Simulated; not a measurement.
# Ti7O16, PBE: a self-consistent calculation at fixed positions

Program: an electronic-structure code (development build), plane waves with its own PAW datasets. The cell is a crystal's, with a point defect. It was generated, and needn't be a real material.

## Input

Lengths are in Å, energies in eV and positions fractional. Keys for the starting density, mixing and convergence are left out.

```yaml
crystal:
  lattice:
    - [4.65175169, 4.65175169, 0.0]
    - [-4.65175169, 4.65175169, 0.0]
    - [0.0, 0.0, 6.00075968]
  atoms:
    - { symbol: Ti, position: [0.0, 0.0, 0.5] }
    - { symbol: Ti, position: [0.5, 0.5, 0.0] }
    - { symbol: Ti, position: [0.5, 0.5, 0.5] }
    - { symbol: Ti, position: [0.5, 0.0, 0.25] }
    - { symbol: Ti, position: [0.5, 0.0, 0.75] }
    - { symbol: Ti, position: [0.0, 0.5, 0.25] }
    - { symbol: Ti, position: [0.0, 0.5, 0.75] }
    - { symbol: O, position: [0.304, 0.0, 0.0], spin: 0.3333 }
    - { symbol: O, position: [0.304, 0.0, 0.5] }
    - { symbol: O, position: [0.804, 0.5, 0.0] }
    - { symbol: O, position: [0.804, 0.5, 0.5] }
    - { symbol: O, position: [0.696, 0.0, 0.0], spin: 0.3333 }
    - { symbol: O, position: [0.696, 0.0, 0.5] }
    - { symbol: O, position: [0.196, 0.5, 0.0] }
    - { symbol: O, position: [0.196, 0.5, 0.5] }
    - { symbol: O, position: [0.5, 0.696, 0.25] }
    - { symbol: O, position: [0.5, 0.696, 0.75] }
    - { symbol: O, position: [0.0, 0.196, 0.25], spin: 0.3333 }
    - { symbol: O, position: [0.0, 0.196, 0.75], spin: 0.3333 }
    - { symbol: O, position: [0.5, 0.304, 0.25] }
    - { symbol: O, position: [0.5, 0.304, 0.75] }
    - { symbol: O, position: [0.0, 0.804, 0.25], spin: 0.3333 }
    - { symbol: O, position: [0.0, 0.804, 0.75], spin: 0.3333 }
kpoints:
  mp_grid: { grid: [3, 3, 3], shift: [0.0, 0.0, 0.5] }
magnetization:
  spin_polarized: true
scf:
  occupations: { method: fermi_dirac }
hamiltonian:
  pseudopotentials: { kind: paw }
  xc: pbe
basis:
  ecutwfc: 420
total_charge: -2
```

## Result

- Free energy: -26579.5568 eV per cell, -1155.6329 eV per atom (its zero depends on the PAW datasets)
- Energy extrapolated to zero smearing: -26579.4200 eV per cell
- Valence electrons: 182
- k-points at the start of the run: 8
- Spin: collinear
- Total spin moment of the cell: about 1.7 μB

Electrons near each atom are the smooth valence density's integral over a sphere (radii in Å: Ti 1.40, O 0.95). The spheres may overlap, only waves up to 11 Å⁻¹ are summed, and the values aren't ionic charges. The spin moments are the program's own, from other spheres that don't overlap.

| Atom | Electrons | Spin moment, μB |
|---|---|---|
| Ti 1 | 11.76 | -0.05 |
| Ti 2 | 11.78 | -0.01 |
| Ti 3 | 11.80 | -0.01 |
| Ti 4 | 11.81 | -0.02 |
| Ti 5 | 11.81 | -0.02 |
| Ti 6 | 11.80 | -0.03 |
| Ti 7 | 11.80 | -0.03 |
| O 8 | 5.58 | 0.20 |
| O 9 | 5.76 | 0.04 |
| O 10 | 5.75 | 0.03 |
| O 11 | 5.76 | 0.04 |
| O 12 | 5.58 | 0.20 |
| O 13 | 5.76 | 0.04 |
| O 14 | 5.75 | 0.03 |
| O 15 | 5.76 | 0.04 |
| O 16 | 5.76 | 0.01 |
| O 17 | 5.76 | 0.01 |
| O 18 | 5.58 | 0.28 |
| O 19 | 5.58 | 0.28 |
| O 20 | 5.76 | 0.01 |
| O 21 | 5.76 | 0.01 |
| O 22 | 5.58 | 0.28 |
| O 23 | 5.58 | 0.28 |

Long-wave Fourier components of the smooth valence density, as its integral over the cell times exp(-iG·r), in electrons:

| h k l | d, Å | Re | Im |
|---|---|---|---|
| 0 1 0 | 6.579 | -10.2 | 0.00 |
| 1 0 0 | 6.579 | -10.2 | 0.00 |
| 0 0 1 | 6.001 | -10.0 | 0.00 |
| 1 1 0 | 4.652 | -9.24 | 0.00 |
| 1 -1 0 | 4.652 | -9.24 | 0.00 |
| 0 1 1 | 4.433 | -8.97 | 0.00 |
| 0 1 -1 | 4.433 | -8.97 | 0.00 |
| 1 0 1 | 4.433 | -9.01 | 0.00 |
| 1 0 -1 | 4.433 | -9.01 | 0.00 |
| 1 1 1 | 3.676 | -8.17 | 0.00 |
| 1 1 -1 | 3.676 | -8.17 | 0.00 |
| 1 -1 1 | 3.676 | -8.17 | 0.00 |
| 1 -1 -1 | 3.676 | -8.17 | 0.00 |
| 0 2 0 | 3.289 | 61.7 | 0.00 |

This state isn't known to be the ground state.
